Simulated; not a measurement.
# Au3Ga3Mg3, a composed functional: a self-consistent calculation at fixed positions

Program: an electronic-structure code (development build), plane waves with its own PAW datasets. The cell matches entry 2019455 of the Crystallography Open Database, at 1.025 times its volume per atom.

## Input

Lengths are in Å, energies in eV and positions fractional. Keys for the starting density, mixing and convergence are left out.

```yaml
crystal:
  lattice:
    - [7.429934, 0.0, 0.0]
    - [-3.714967, 6.434513, 0.0]
    - [0.0, 0.0, 3.402067]
  atoms:
    - { symbol: Au, position: [0.0, 0.0, 0.0] }
    - { symbol: Au, position: [0.3333, 0.6667, 0.5] }
    - { symbol: Au, position: [0.6667, 0.3333, 0.5] }
    - { symbol: Ga, position: [0.2816, 0.0, 0.5] }
    - { symbol: Ga, position: [0.7184, 0.7184, 0.5] }
    - { symbol: Ga, position: [0.0, 0.2816, 0.5] }
    - { symbol: Mg, position: [0.6152, 0.0, 0.0] }
    - { symbol: Mg, position: [0.3848, 0.3848, 0.0] }
    - { symbol: Mg, position: [0.0, 0.6152, 0.0] }
kpoints:
  mp_grid: { grid: [3, 3, 5], shift: [0.0, 0.0, 0.0] }
magnetization:
  spin_polarized: false
scf:
  occupations: { method: fermi_dirac }
  lower_state_search: "off"
hamiltonian:
  pseudopotentials: { kind: paw }
  xc: { exchange: { slater: 0.17, rpbe: 0.83 }, correlation: pbe }
basis:
  ecutwfc: 420
```

## Result

- Free energy: -56362.0824 eV per cell, -6262.4536 eV per atom (its zero depends on the PAW datasets)
- Energy extrapolated to zero smearing: -56362.0189 eV per cell
- Valence electrons: 126
- k-points at the start of the run: 12
- Spin: not polarised

Electrons near each atom are the smooth valence density's integral over a sphere (radii in Å: Au 1.40, Ga 1.40, Mg 1.40). The spheres may overlap, only waves up to 11 Å⁻¹ are summed, and the values aren't ionic charges.

| Atom | Electrons |
|---|---|
| Au 1 | 17.97 |
| Au 2 | 17.98 |
| Au 3 | 17.98 |
| Ga 4 | 12.03 |
| Ga 5 | 12.02 |
| Ga 6 | 12.03 |
| Mg 7 | 8.96 |
| Mg 8 | 8.96 |
| Mg 9 | 8.96 |

Long-wave Fourier components of the smooth valence density, as its integral over the cell times exp(-iG·r), in electrons:

| h k l | d, Å | Re | Im |
|---|---|---|---|
| 0 1 0 | 6.434 | 2.64 | 0.00 |
| 1 0 0 | 6.434 | 2.64 | 0.00 |
| 1 -1 0 | 6.434 | 2.62 | 0.00 |
| 1 1 0 | 3.715 | 17.3 | -5.69 |
| 1 -2 0 | 3.715 | 17.3 | -5.69 |
| 2 -1 0 | 3.715 | 17.3 | 5.69 |
| 0 0 1 | 3.402 | -19.6 | 0.00 |
| 0 2 0 | 3.217 | 1.08 | 0.00 |
| 2 0 0 | 3.217 | 1.08 | 0.00 |
| 2 -2 0 | 3.217 | 1.11 | 0.00 |
| 0 1 1 | 3.008 | 14.4 | 0.00 |
| 0 1 -1 | 3.008 | 14.4 | 0.00 |
| 1 0 1 | 3.008 | 14.4 | 0.00 |
| 1 0 -1 | 3.008 | 14.4 | 0.00 |

This state isn't known to be the ground state.
